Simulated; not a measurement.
# Cl2Sr3O5Co2, a composed functional: a self-consistent calculation at fixed positions

Program: an electronic-structure code (development build), plane waves with its own PAW datasets. The cell is a slab in vacuum. It was generated, and needn't be a real material.

## Input

Lengths are in Å, energies in eV and positions fractional. Keys for the starting density, mixing and convergence are left out.

```yaml
crystal:
  lattice:
    - [11.937824, 0.0, 0.0]
    - [0.584225, 3.763205, 0.0]
    - [0.0, 0.0, 10.808744]
  atoms:
    - { symbol: Cl, position: [0.433051, 0.301712, 0.172048] }
    - { symbol: Cl, position: [0.637559, 0.740882, 0.317589] }
    - { symbol: Sr, position: [0.706912, 0.153632, 0.137077] }
    - { symbol: Sr, position: [0.308083, 0.859283, 0.026952] }
    - { symbol: Sr, position: [0.008231, 0.970171, 0.087125] }
    - { symbol: O, position: [0.050452, 0.518853, 0.248808] }
    - { symbol: O, position: [0.871984, 0.092089, 0.272028] }
    - { symbol: O, position: [0.834373, 0.595259, 0.102509] }
    - { symbol: O, position: [0.21496, 0.928977, 0.213219] }
    - { symbol: O, position: [0.185244, 0.407201, 0.043166] }
    - { symbol: Co, position: [0.203329, 0.410296, 0.221486] }
    - { symbol: Co, position: [0.881299, 0.608725, 0.277334] }
kpoints:
  mp_grid: { grid: [2, 5, 1], shift: [0.0, 0.0, 0.0] }
magnetization:
  spin_polarized: false
scf:
  occupations: { method: gaussian, width: 0.0167 }
  lower_state_search: "off"
hamiltonian:
  pseudopotentials: { kind: paw }
  xc: { exchange: rpbe, correlation: lyp }
basis:
  ecutwfc: 420
```

## Result

- Free energy: -25938.8409 eV per cell, -2161.5701 eV per atom (its zero depends on the PAW datasets)
- Energy extrapolated to zero smearing: -25938.8362 eV per cell
- Valence electrons: 108
- k-points at the start of the run: 6
- Spin: not polarised

Electrons near each atom are the smooth valence density's integral over a sphere (radii in Å: Cl 1.28, Sr 1.40, O 0.95, Co 1.39). The spheres may overlap, only waves up to 11 Å⁻¹ are summed, and the values aren't ionic charges.

| Atom | Electrons |
|---|---|
| Cl 1 | 6.23 |
| Cl 2 | 6.22 |
| Sr 3 | 8.15 |
| Sr 4 | 8.23 |
| Sr 5 | 8.05 |
| O 6 | 5.61 |
| O 7 | 5.65 |
| O 8 | 5.61 |
| O 9 | 5.67 |
| O 10 | 5.63 |
| Co 11 | 17.22 |
| Co 12 | 16.89 |

Long-wave Fourier components of the smooth valence density, as its integral over the cell times exp(-iG·r), in electrons:

| h k l | d, Å | Re | Im |
|---|---|---|---|
| 1 0 0 | 11.796 | 26.3 | -6.10 |
| 0 0 1 | 10.809 | 34.1 | -80.9 |
| 1 0 1 | 7.969 | 5.92 | -36.5 |
| 1 0 -1 | 7.969 | 4.29 | 8.65 |
| 2 0 0 | 5.898 | -20.8 | 6.40 |
| 0 0 2 | 5.404 | -35.6 | -26.8 |
| 2 0 1 | 5.178 | -6.14 | 14.5 |
| 2 0 -1 | 5.178 | -15.2 | -12.9 |
| 1 0 2 | 4.913 | -25.9 | -8.93 |
| 1 0 -2 | 4.913 | -4.47 | -2.31 |
| 2 0 2 | 3.985 | 1.11 | 6.34 |
| 2 0 -2 | 3.985 | 7.07 | -11.3 |
| 3 0 0 | 3.932 | -15.1 | 20.4 |
| 0 1 0 | 3.763 | -15.8 | 2.48 |

This state isn't known to be the ground state.
